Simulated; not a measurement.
# CoTa, PBE: a self-consistent calculation at fixed positions

Program: an electronic-structure code (development build), plane waves with its own PAW datasets. The cell is a known structure type with other elements put in, then strained and with its atoms displaced. It was generated, and needn't be a real material.

## Input

Lengths are in Å, energies in eV and positions fractional. Keys for the starting density, mixing and convergence are left out.

```yaml
crystal:
  lattice:
    - [3.030061, -0.022105, -0.003059]
    - [-0.022105, 3.046625, -0.095263]
    - [-0.003059, -0.095263, 2.968059]
  atoms:
    - { symbol: Co, position: [0.964768, 0.033784, 0.041219] }
    - { symbol: Ta, position: [0.564246, 0.487038, 0.504133] }
kpoints:
  mp_grid: { grid: [6, 6, 6], shift: [0.5, 0.0, 0.0] }
magnetization:
  spin_polarized: false
scf:
  occupations: { method: fermi_dirac }
  lower_state_search: "off"
hamiltonian:
  pseudopotentials: { kind: paw }
  xc: pbe
basis:
  ecutwfc: 420
```

## Result

- Free energy: -15058.1971 eV per cell, -7529.0986 eV per atom (its zero depends on the PAW datasets)
- Energy extrapolated to zero smearing: -15058.1506 eV per cell
- Valence electrons: 30
- k-points at the start of the run: 108
- Spin: not polarised

Electrons near each atom are the smooth valence density's integral over a sphere (radii in Å: Co 1.39, Ta 1.40). The spheres may overlap, only waves up to 11 Å⁻¹ are summed, and the values aren't ionic charges.

| Atom | Electrons |
|---|---|
| Co 1 | 17.38 |
| Ta 2 | 11.55 |

Long-wave Fourier components of the smooth valence density, as its integral over the cell times exp(-iG·r), in electrons:

| h k l | d, Å | Re | Im |
|---|---|---|---|
| 0 1 0 | 3.042 | 5.79 | -3.27 |
| 1 0 0 | 3.030 | 6.29 | 5.48 |
| 0 0 1 | 2.964 | 5.68 | -3.09 |
| 0 1 -1 | 2.193 | 14.4 | 0.92 |
| 1 -1 0 | 2.163 | 12.7 | 2.45 |
| 1 1 0 | 2.131 | 13.8 | -1.13 |
| 1 0 -1 | 2.122 | 12.4 | 3.24 |
| 1 0 1 | 2.116 | 13.5 | -1.96 |
| 0 1 1 | 2.058 | 12.3 | -4.26 |
| 1 -1 1 | 1.784 | 6.06 | 2.79 |
| 1 1 -1 | 1.769 | 5.65 | 3.00 |
| 1 -1 -1 | 1.712 | 4.11 | 6.26 |
| 1 1 1 | 1.693 | 5.62 | -1.21 |
| 0 2 0 | 1.521 | 8.15 | -2.71 |

This state isn't known to be the ground state.
